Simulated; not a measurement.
# B, r2SCAN: a self-consistent calculation at fixed positions

Program: an electronic-structure code (development build), plane waves with its own PAW datasets. The system is an isolated atom, molecule or cluster in a periodic box.

## Input

Lengths are in Å, energies in eV and positions fractional. Keys for the starting density, mixing and convergence are left out.

```yaml
crystal:
  lattice:
    - [11.503275, 0.0, 0.0]
    - [0.0, 10.738316, 0.0]
    - [0.0, 0.0, 9.665177]
  atoms:
    - { symbol: B, position: [0.713163, 0.394367, 0.696307] }
kpoints:
  mp_grid: { grid: [1, 1, 1], shift: [0.0, 0.0, 0.0] }
magnetization:
  spin_polarized: false
scf:
  occupations: { method: fermi_dirac }
  lower_state_search: "off"
hamiltonian:
  pseudopotentials: { kind: paw }
  xc: r2scan
basis:
  ecutwfc: 500
```

## Result

- Free energy: -149.7975 eV per cell, -149.7975 eV per atom (its zero depends on the PAW datasets)
- Energy extrapolated to zero smearing: -149.6624 eV per cell
- Valence electrons: 3
- k-points at the start of the run: 1
- Spin: not polarised

Electrons near each atom are the smooth valence density's integral over a sphere (radii in Å: B 1.15). The spheres may overlap, only waves up to 11 Å⁻¹ are summed, and the values aren't ionic charges.

| Atom | Electrons |
|---|---|
| B 1 | 1.86 |

Long-wave Fourier components of the smooth valence density, as its integral over the cell times exp(-iG·r), in electrons:

| h k l | d, Å | Re | Im |
|---|---|---|---|
| 1 0 0 | 11.503 | -0.64 | 2.71 |
| 0 1 0 | 10.738 | -2.17 | -1.70 |
| 0 0 1 | 9.665 | -0.90 | 2.55 |
| 1 1 0 | 7.850 | 2.00 | -1.60 |
| 1 -1 0 | 7.850 | -1.07 | -2.33 |
| 1 0 1 | 7.400 | -2.12 | -1.36 |
| 1 0 -1 | 7.400 | 2.51 | -0.27 |
| 0 1 1 | 7.184 | 2.10 | -1.35 |
| 0 1 -1 | 7.184 | -0.80 | 2.36 |
| 1 1 1 | 6.093 | 0.77 | 2.19 |
| 1 1 -1 | 6.093 | -1.97 | -1.23 |
| 1 -1 1 | 6.093 | 2.31 | -0.22 |
| 1 -1 -1 | 6.093 | -1.67 | 1.62 |
| 2 0 0 | 5.752 | -2.02 | -1.01 |

This state isn't known to be the ground state.
